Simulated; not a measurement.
# Ga4ErV2, PBE: a self-consistent calculation at fixed positions

Program: an electronic-structure code (development build), plane waves with its own PAW datasets. The cell is strained, with displaced atoms. It was generated, and needn't be a real material.

## Input

Lengths are in Å, energies in eV and positions fractional. Keys for the starting density, mixing and convergence are left out.

```yaml
crystal:
  lattice:
    - [-0.058837, -0.137406, 5.326055]
    - [3.368066, -3.483247, 2.712423]
    - [3.277235, 3.333578, -2.786405]
  atoms:
    - { symbol: Ga, position: [0.305727, 0.007958, 0.592554] }
    - { symbol: Ga, position: [0.278772, 0.404788, 0.992827] }
    - { symbol: Ga, position: [0.693974, 0.991884, 0.397763] }
    - { symbol: Ga, position: [0.695825, 0.597496, 0.991484] }
    - { symbol: Er, position: [0.005597, 0.995503, 0.000341] }
    - { symbol: V, position: [0.763449, 0.504206, 0.505758] }
    - { symbol: V, position: [0.246502, 0.506262, 0.505694] }
kpoints:
  mp_grid: { grid: [5, 4, 4], shift: [0.0, 0.0, 0.5] }
magnetization:
  spin_polarized: false
scf:
  occupations: { method: fermi_dirac }
  lower_state_search: "off"
hamiltonian:
  pseudopotentials: { kind: paw }
  xc: pbe
basis:
  ecutwfc: 420
```

## Result

- Free energy: -33045.2389 eV per cell, -4720.7484 eV per atom (its zero depends on the PAW datasets)
- Energy extrapolated to zero smearing: -33044.8984 eV per cell
- Valence electrons: 100
- k-points at the start of the run: 40
- Spin: not polarised

Electrons near each atom are the smooth valence density's integral over a sphere (radii in Å: Ga 1.40, Er 1.40, V 1.40). The spheres may overlap, only waves up to 11 Å⁻¹ are summed, and the values aren't ionic charges.

| Atom | Electrons |
|---|---|
| Ga 1 | 12.23 |
| Ga 2 | 12.26 |
| Ga 3 | 12.21 |
| Ga 4 | 12.25 |
| Er 5 | 20.09 |
| V 6 | 12.16 |
| V 7 | 12.14 |

Long-wave Fourier components of the smooth valence density, as its integral over the cell times exp(-iG·r), in electrons:

| h k l | d, Å | Re | Im |
|---|---|---|---|
| 0 1 0 | 4.816 | 0.60 | 1.38 |
| 0 0 1 | 4.600 | 0.74 | 1.27 |
| 1 1 -1 | 4.269 | 6.76 | -0.15 |
| 1 0 -1 | 4.201 | 5.49 | -0.59 |
| 1 1 0 | 4.104 | 1.00 | -0.59 |
| 1 0 0 | 4.056 | 5.68 | -1.08 |
| 0 1 -1 | 3.334 | 1.42 | 1.93 |
| 0 1 1 | 3.319 | 2.36 | -1.99 |
| 1 2 -1 | 2.679 | 23.9 | 0.66 |
| 2 1 -1 | 2.660 | 32.2 | 1.64 |
| 1 2 0 | 2.633 | 20.1 | 1.11 |
| 1 -1 -1 | 2.629 | 21.7 | -0.14 |
| 1 1 -2 | 2.627 | 18.9 | -0.62 |
| 1 0 -2 | 2.608 | 22.5 | -1.06 |

This state isn't known to be the ground state.
